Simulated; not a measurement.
# La2Br2, PBE with spin-orbit coupling: a self-consistent calculation at fixed positions

Program: an electronic-structure code (development build), plane waves with its own PAW datasets. The cell is a known structure type with other elements put in, then strained and with its atoms displaced. It was generated, and needn't be a real material.

## Input

Lengths are in Å, energies in eV and positions fractional. Keys for the starting density, mixing and convergence are left out.

```yaml
crystal:
  lattice:
    - [4.190594, 0.037606, 0.037071]
    - [-2.062729, 3.51445, -0.024132]
    - [-2.001323, 1.144457, 9.887351]
  atoms:
    - { symbol: La, position: [0.208641, 0.773362, 0.659441] }
    - { symbol: La, position: [0.78852, 0.20803, 0.345855] }
    - { symbol: Br, position: [0.36681, 0.615471, 0.154931] }
    - { symbol: Br, position: [0.625507, 0.416614, 0.822158] }
kpoints:
  mp_grid: { grid: [5, 5, 2], shift: [0.5, 0.5, 0.5] }
magnetization:
  noncollinear: true
  spin_orbit: true
scf:
  occupations: { method: fermi_dirac }
hamiltonian:
  pseudopotentials: { kind: paw_fr }
  xc: pbe
basis:
  ecutwfc: 420
```

## Result

- Free energy: -18082.5448 eV per cell, -4520.6362 eV per atom (its zero depends on the PAW datasets)
- Energy extrapolated to zero smearing: -18082.4471 eV per cell
- Valence electrons: 36
- k-points at the start of the run: 25
- Spin: spinor wavefunctions, with every site's spin moment under 0.01 μB

Electrons near each atom are the smooth valence density's integral over a sphere (radii in Å: La 1.40, Br 1.40). The spheres may overlap, only waves up to 11 Å⁻¹ are summed, and the values aren't ionic charges.

| Atom | Electrons |
|---|---|
| La 1 | 8.23 |
| La 2 | 8.16 |
| Br 3 | 6.12 |
| Br 4 | 6.20 |

Long-wave Fourier components of the smooth valence density, as its integral over the cell times exp(-iG·r), in electrons:

| h k l | d, Å | Re | Im |
|---|---|---|---|
| 0 0 1 | 9.907 | -4.45 | 0.64 |
| 0 0 2 | 4.953 | -10.4 | -0.61 |
| 1 0 0 | 3.612 | -2.66 | -0.13 |
| 1 -1 -1 | 3.543 | -4.61 | -0.34 |
| 1 0 -1 | 3.518 | -7.34 | -0.35 |
| 0 1 0 | 3.510 | -3.92 | 0.73 |
| 1 -1 0 | 3.489 | -7.89 | 0.56 |
| 0 1 1 | 3.434 | -8.25 | -0.40 |
| 0 0 3 | 3.302 | 2.54 | -1.93 |
| 1 0 1 | 3.281 | -0.33 | -0.64 |
| 1 -1 -2 | 3.201 | 0.76 | -0.02 |
| 0 1 -1 | 3.195 | 0.45 | 1.48 |
| 1 -1 1 | 3.086 | 12.6 | 0.61 |
| 1 0 -2 | 3.082 | 12.4 | -0.40 |

A later search on this cell and these settings reached a state 35 meV per atom lower, so the state above isn't the ground state.
